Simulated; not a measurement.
# Cu2P2Na4, a composed functional: a self-consistent calculation at fixed positions

Program: an electronic-structure code (development build), plane waves with its own PAW datasets. The cell is disordered. It was generated, and needn't be a real material. It carries a charge of -1 e.

## Input

Lengths are in Å, energies in eV and positions fractional. Keys for the starting density, mixing and convergence are left out.

```yaml
crystal:
  lattice:
    - [5.533886, -0.863975, -0.567601]
    - [1.067156, 6.272204, -0.807574]
    - [-0.91306, 0.158423, 4.703017]
  atoms:
    - { symbol: Cu, position: [0.894433, 0.957603, 0.197338] }
    - { symbol: Cu, position: [0.221707, 0.224001, 0.552115] }
    - { symbol: P, position: [0.340373, 0.927137, 0.223022] }
    - { symbol: P, position: [0.869871, 0.377316, 0.202442] }
    - { symbol: Na, position: [0.737455, 0.158925, 0.66774] }
    - { symbol: Na, position: [0.227891, 0.772701, 0.658686] }
    - { symbol: Na, position: [0.334971, 0.439577, 0.126009] }
    - { symbol: Na, position: [0.750148, 0.631671, 0.731008] }
kpoints:
  mp_grid: { grid: [4, 3, 4], shift: [0.5, 0.0, 0.5] }
magnetization:
  spin_polarized: false
scf:
  occupations: { method: fermi_dirac, width: 0.1172 }
  lower_state_search: "off"
hamiltonian:
  pseudopotentials: { kind: paw }
  xc: { exchange: { rpbe: 0.74, slater: 0.26 }, correlation: pbesol }
total_charge: -1
basis:
  ecutwfc: 420
```

## Result

- Free energy: -20634.9792 eV per cell, -2579.3724 eV per atom (its zero depends on the PAW datasets)
- Energy extrapolated to zero smearing: -20634.9188 eV per cell
- Valence electrons: 85
- k-points at the start of the run: 24
- Spin: not polarised

Electrons near each atom are the smooth valence density's integral over a sphere (radii in Å: Cu 1.40, P 1.39, Na 1.40). The spheres may overlap, only waves up to 11 Å⁻¹ are summed, and the values aren't ionic charges.

| Atom | Electrons |
|---|---|
| Cu 1 | 18.37 |
| Cu 2 | 18.45 |
| P 3 | 4.42 |
| P 4 | 4.40 |
| Na 5 | 8.45 |
| Na 6 | 8.46 |
| Na 7 | 8.38 |
| Na 8 | 8.35 |

Long-wave Fourier components of the smooth valence density, as the integral over the cell of the density times exp(-iG·r), in electrons:

| h k l | d, Å | Re | Im |
|---|---|---|---|
| 0 1 0 | 6.364 | 13.2 | -9.76 |
| 1 0 0 | 5.385 | 13.7 | -5.67 |
| 0 0 1 | 4.552 | -12.3 | -1.93 |
| 1 -1 0 | 4.132 | 23.4 | 5.76 |
| 1 0 -1 | 4.115 | -3.29 | 22.2 |
| 1 1 0 | 4.091 | 3.06 | 8.39 |
| 0 1 -1 | 3.934 | -4.89 | 22.7 |
| 1 1 -1 | 3.627 | -2.93 | 19.8 |
| 0 1 1 | 3.508 | -3.47 | 2.50 |
| 1 -1 -1 | 3.306 | -11.6 | 18.5 |
| 0 2 0 | 3.182 | -4.98 | 0.17 |
| 1 0 1 | 3.065 | 0.93 | 4.63 |
| 1 -1 1 | 2.861 | 9.67 | -9.99 |
| 0 2 -1 | 2.770 | 0.98 | 40.8 |

This state isn't known to be the ground state.
